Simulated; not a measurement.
# Pb4Ga4Li2, PBE: a self-consistent calculation at fixed positions

Program: an electronic-structure code (development build), plane waves with its own PAW datasets. The cell is a known structure type with other elements put in, at an estimated volume. It was generated, and needn't be a real material.

## Input

Lengths are in Å, energies in eV and positions fractional. Keys for the starting density, mixing and convergence are left out.

```yaml
crystal:
  lattice:
    - [4.744076, 0.0, 0.0]
    - [0.0, 4.744076, 0.0]
    - [0.0, 0.0, 11.490151]
  atoms:
    - { symbol: Pb, position: [0.0, 0.5, 0.867] }
    - { symbol: Pb, position: [0.5, 0.0, 0.133] }
    - { symbol: Ga, position: [0.0, 0.0, 0.0] }
    - { symbol: Ga, position: [0.5, 0.5, 0.0] }
    - { symbol: Ga, position: [0.0, 0.5, 0.631] }
    - { symbol: Ga, position: [0.5, 0.0, 0.369] }
    - { symbol: Li, position: [0.0, 0.5, 0.253] }
    - { symbol: Li, position: [0.5, 0.0, 0.747] }
    - { symbol: Pb, position: [0.0, 0.0, 0.5] }
    - { symbol: Pb, position: [0.5, 0.5, 0.5] }
kpoints:
  mp_grid: { grid: [4, 4, 2], shift: [0.0, 0.0, 0.5] }
magnetization:
  spin_polarized: false
scf:
  occupations: { method: fermi_dirac }
  lower_state_search: "off"
hamiltonian:
  pseudopotentials: { kind: paw }
  xc: pbe
basis:
  ecutwfc: 420
```

## Result

- Free energy: -63165.7300 eV per cell, -6316.5730 eV per atom (its zero depends on the PAW datasets)
- Energy extrapolated to zero smearing: -63165.6758 eV per cell
- Valence electrons: 114
- k-points at the start of the run: 6
- Spin: not polarised

Electrons near each atom are the smooth valence density's integral over a sphere (radii in Å: Pb 1.40, Ga 1.40, Li 1.40). The spheres may overlap, only waves up to 11 Å⁻¹ are summed, and the values aren't ionic charges.

| Atom | Electrons |
|---|---|
| Pb 1 | 12.16 |
| Pb 2 | 12.16 |
| Ga 3 | 11.90 |
| Ga 4 | 11.90 |
| Ga 5 | 12.02 |
| Ga 6 | 12.02 |
| Li 7 | 2.26 |
| Li 8 | 2.26 |
| Pb 9 | 12.13 |
| Pb 10 | 12.13 |

Long-wave Fourier components of the smooth valence density, as its integral over the cell times exp(-iG·r), in electrons:

| h k l | d, Å | Re | Im |
|---|---|---|---|
| 0 0 1 | 11.490 | -0.77 | 0.00 |
| 0 0 2 | 5.745 | 37.3 | 0.00 |
| 0 1 1 | 4.385 | 0.00 | -26.6 |
| 0 1 -1 | 4.385 | 0.00 | 26.6 |
| 1 0 1 | 4.385 | 0.00 | 26.6 |
| 1 0 -1 | 4.385 | 0.00 | -26.6 |
| 0 0 3 | 3.830 | 3.02 | 0.00 |
| 0 1 2 | 3.658 | 0.00 | 1.97 |
| 0 1 -2 | 3.658 | 0.00 | -1.97 |
| 1 0 2 | 3.658 | 0.00 | -1.97 |
| 1 0 -2 | 3.658 | 0.00 | 1.97 |
| 1 1 0 | 3.355 | -3.68 | 0.00 |
| 1 -1 0 | 3.355 | -3.68 | 0.00 |
| 1 1 1 | 3.220 | 4.87 | 0.00 |

This state isn't known to be the ground state.
